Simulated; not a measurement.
# Cr2O3, r2SCAN: a self-consistent calculation at fixed positions

Program: an electronic-structure code (development build), plane waves with its own PAW datasets. The cell is a known structure type with other elements put in, at an estimated volume. It was generated, and needn't be a real material.

## Input

Lengths are in Å, energies in eV and positions fractional. Keys for the starting density, mixing and convergence are left out.

```yaml
crystal:
  lattice:
    - [3.154054, 0.0, 0.0]
    - [-1.577027, 2.731491, 0.0]
    - [0.0, 0.0, 4.911656]
  atoms:
    - { symbol: Cr, position: [0.3333, 0.6667, 0.25] }
    - { symbol: Cr, position: [0.6667, 0.3333, 0.75] }
    - { symbol: O, position: [0.25, 0.25, 0.0] }
    - { symbol: O, position: [0.75, 0.0, 0.0] }
    - { symbol: O, position: [0.0, 0.75, 0.0] }
kpoints:
  mp_grid: { grid: [7, 7, 4], shift: [0.0, 0.0, 0.5] }
magnetization:
  spin_polarized: false
scf:
  occupations: { method: fermi_dirac }
  lower_state_search: "off"
hamiltonian:
  pseudopotentials: { kind: paw }
  xc: r2scan
basis:
  ecutwfc: 500
```

## Result

- Free energy: -8448.0398 eV per cell, -1689.6080 eV per atom (its zero depends on the PAW datasets)
- Energy extrapolated to zero smearing: -8447.9678 eV per cell
- Valence electrons: 46
- k-points at the start of the run: 56
- Spin: not polarised

Electrons near each atom are the smooth valence density's integral over a sphere (radii in Å: Cr 1.40, O 0.95). The spheres may overlap, only waves up to 11 Å⁻¹ are summed, and the values aren't ionic charges.

| Atom | Electrons |
|---|---|
| Cr 1 | 15.50 |
| Cr 2 | 15.50 |
| O 3 | 6.55 |
| O 4 | 6.55 |
| O 5 | 6.55 |

Long-wave Fourier components of the smooth valence density, as its integral over the cell times exp(-iG·r), in electrons:

| h k l | d, Å | Re | Im |
|---|---|---|---|
| 0 0 1 | 4.912 | 15.6 | 0.00 |
| 0 1 0 | 2.732 | -4.94 | 0.00 |
| 1 0 0 | 2.732 | -4.94 | 0.00 |
| 1 -1 0 | 2.732 | -4.95 | 0.00 |
| 0 0 2 | 2.456 | -5.16 | 0.00 |
| 0 1 1 | 2.387 | 17.1 | 0.00 |
| 0 1 -1 | 2.387 | -10.4 | 0.00 |
| 1 0 1 | 2.387 | -10.4 | 0.00 |
| 1 0 -1 | 2.387 | 17.1 | 0.00 |
| 1 -1 1 | 2.387 | 17.1 | 0.00 |
| 1 -1 -1 | 2.387 | -10.3 | 0.00 |
| 0 1 2 | 1.826 | 8.68 | 0.00 |
| 0 1 -2 | 1.826 | 8.36 | 0.00 |
| 1 0 2 | 1.826 | 8.36 | 0.00 |

This state isn't known to be the ground state.
